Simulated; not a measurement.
# Cu2Si2Sr, r2SCAN: a self-consistent calculation at fixed positions

Program: an electronic-structure code (development build), plane waves with its own PAW datasets. The cell is strained, with displaced atoms. It was generated, and needn't be a real material.

## Input

Lengths are in Å, energies in eV and positions fractional. Keys for the starting density, mixing and convergence are left out.

```yaml
crystal:
  lattice:
    - [-0.016184, 4.289289, 0.039799]
    - [4.280665, -0.016184, -0.040231]
    - [2.180135, 2.089173, -4.944707]
  atoms:
    - { symbol: Cu, position: [0.755082, 0.258597, 0.487676] }
    - { symbol: Cu, position: [0.247479, 0.729257, 0.50676] }
    - { symbol: Si, position: [0.374478, 0.37552, 0.231769] }
    - { symbol: Si, position: [0.624885, 0.626903, 0.752842] }
    - { symbol: Sr, position: [0.990979, 0.982983, 0.003182] }
kpoints:
  mp_grid: { grid: [5, 5, 4], shift: [0.0, 0.0, 0.0] }
magnetization:
  spin_polarized: false
scf:
  occupations: { method: fermi_dirac }
  lower_state_search: "off"
hamiltonian:
  pseudopotentials: { kind: paw }
  xc: r2scan
basis:
  ecutwfc: 500
```

## Result

- Free energy: -18097.4647 eV per cell, -3619.4929 eV per atom (its zero depends on the PAW datasets)
- Energy extrapolated to zero smearing: -18097.4334 eV per cell
- Valence electrons: 56
- k-points at the start of the run: 51
- Spin: not polarised

Electrons near each atom are the smooth valence density's integral over a sphere (radii in Å: Cu 1.40, Si 1.40, Sr 1.40). The spheres may overlap, only waves up to 11 Å⁻¹ are summed, and the values aren't ionic charges.

| Atom | Electrons |
|---|---|
| Cu 1 | 18.61 |
| Cu 2 | 18.60 |
| Si 3 | 3.45 |
| Si 4 | 3.47 |
| Sr 5 | 8.13 |

Long-wave Fourier components of the smooth valence density, as the integral over the cell of the density times exp(-iG·r), in electrons:

| h k l | d, Å | Re | Im |
|---|---|---|---|
| 0 0 1 | 4.943 | -26.6 | -0.72 |
| 1 0 0 | 3.962 | 4.11 | 0.34 |
| 0 1 1 | 3.955 | 4.17 | 0.47 |
| 1 0 1 | 3.908 | 4.32 | 0.09 |
| 0 1 0 | 3.901 | 0.33 | 0.56 |
| 1 -1 0 | 3.041 | -22.4 | 1.15 |
| 1 1 1 | 3.018 | -22.4 | -0.64 |
| 1 0 -1 | 2.637 | 2.45 | 0.32 |
| 0 1 2 | 2.635 | 5.43 | 0.38 |
| 1 -1 -1 | 2.621 | 31.1 | -1.86 |
| 1 0 2 | 2.590 | 1.90 | 0.07 |
| 0 1 -1 | 2.587 | 8.65 | 0.51 |
| 1 1 2 | 2.576 | 30.8 | 2.23 |
| 1 1 0 | 2.576 | 30.5 | 1.41 |

This state isn't known to be the ground state.
